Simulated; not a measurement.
# Pd3Y, r2SCAN: a self-consistent calculation at fixed positions

Program: an electronic-structure code (development build), plane waves with its own PAW datasets. The cell matches entry 1522384 of the Crystallography Open Database, at 1.035 times its volume per atom.

## Input

Lengths are in Å, energies in eV and positions fractional. Keys for the starting density, mixing and convergence are left out.

```yaml
crystal:
  lattice:
    - [4.11462723, 0.0, 0.0]
    - [0.0, 4.11462723, 0.0]
    - [0.0, 0.0, 4.11462723]
  atoms:
    - { symbol: Pd, position: [0.0, 0.5, 0.5] }
    - { symbol: Pd, position: [0.5, 0.0, 0.5] }
    - { symbol: Pd, position: [0.5, 0.5, 0.0] }
    - { symbol: "Y", position: [0.0, 0.0, 0.0] }
kpoints:
  mp_grid: { grid: [5, 5, 5], shift: [0.5, 0.5, 0.5] }
magnetization:
  spin_polarized: false
scf:
  occupations: { method: fermi_dirac, width: 0.1282 }
  lower_state_search: "off"
hamiltonian:
  pseudopotentials: { kind: paw }
  xc: r2scan
basis:
  ecutwfc: 500
```

## Result

- Free energy: -24820.5270 eV per cell, -6205.1317 eV per atom (its zero depends on the PAW datasets)
- Energy extrapolated to zero smearing: -24820.4794 eV per cell
- Valence electrons: 65
- k-points at the start of the run: 10
- Spin: not polarised

Electrons near each atom are the smooth valence density's integral over a sphere (radii in Å: Pd 1.40, Y 1.40). The spheres may overlap, only waves up to 11 Å⁻¹ are summed, and the values aren't ionic charges.

| Atom | Electrons |
|---|---|
| Pd 1 | 17.36 |
| Pd 2 | 17.36 |
| Pd 3 | 17.36 |
| Y 4 | 8.99 |

Long-wave Fourier components of the smooth valence density, as its integral over the cell times exp(-iG·r), in electrons:

| h k l | d, Å | Re | Im |
|---|---|---|---|
| 0 0 1 | 4.115 | -7.15 | 0.00 |
| 0 1 0 | 4.115 | -7.15 | 0.00 |
| 1 0 0 | 4.115 | -7.15 | 0.00 |
| 0 1 1 | 2.909 | -6.36 | 0.00 |
| 0 1 -1 | 2.909 | -6.36 | 0.00 |
| 1 0 1 | 2.909 | -6.36 | 0.00 |
| 1 0 -1 | 2.909 | -6.36 | 0.00 |
| 1 1 0 | 2.909 | -6.36 | 0.00 |
| 1 -1 0 | 2.909 | -6.36 | 0.00 |
| 1 1 1 | 2.376 | 31.7 | 0.00 |
| 1 1 -1 | 2.376 | 31.7 | 0.00 |
| 1 -1 1 | 2.376 | 31.7 | 0.00 |
| 1 -1 -1 | 2.376 | 31.7 | 0.00 |
| 0 0 2 | 2.057 | 26.2 | 0.00 |

This state isn't known to be the ground state.
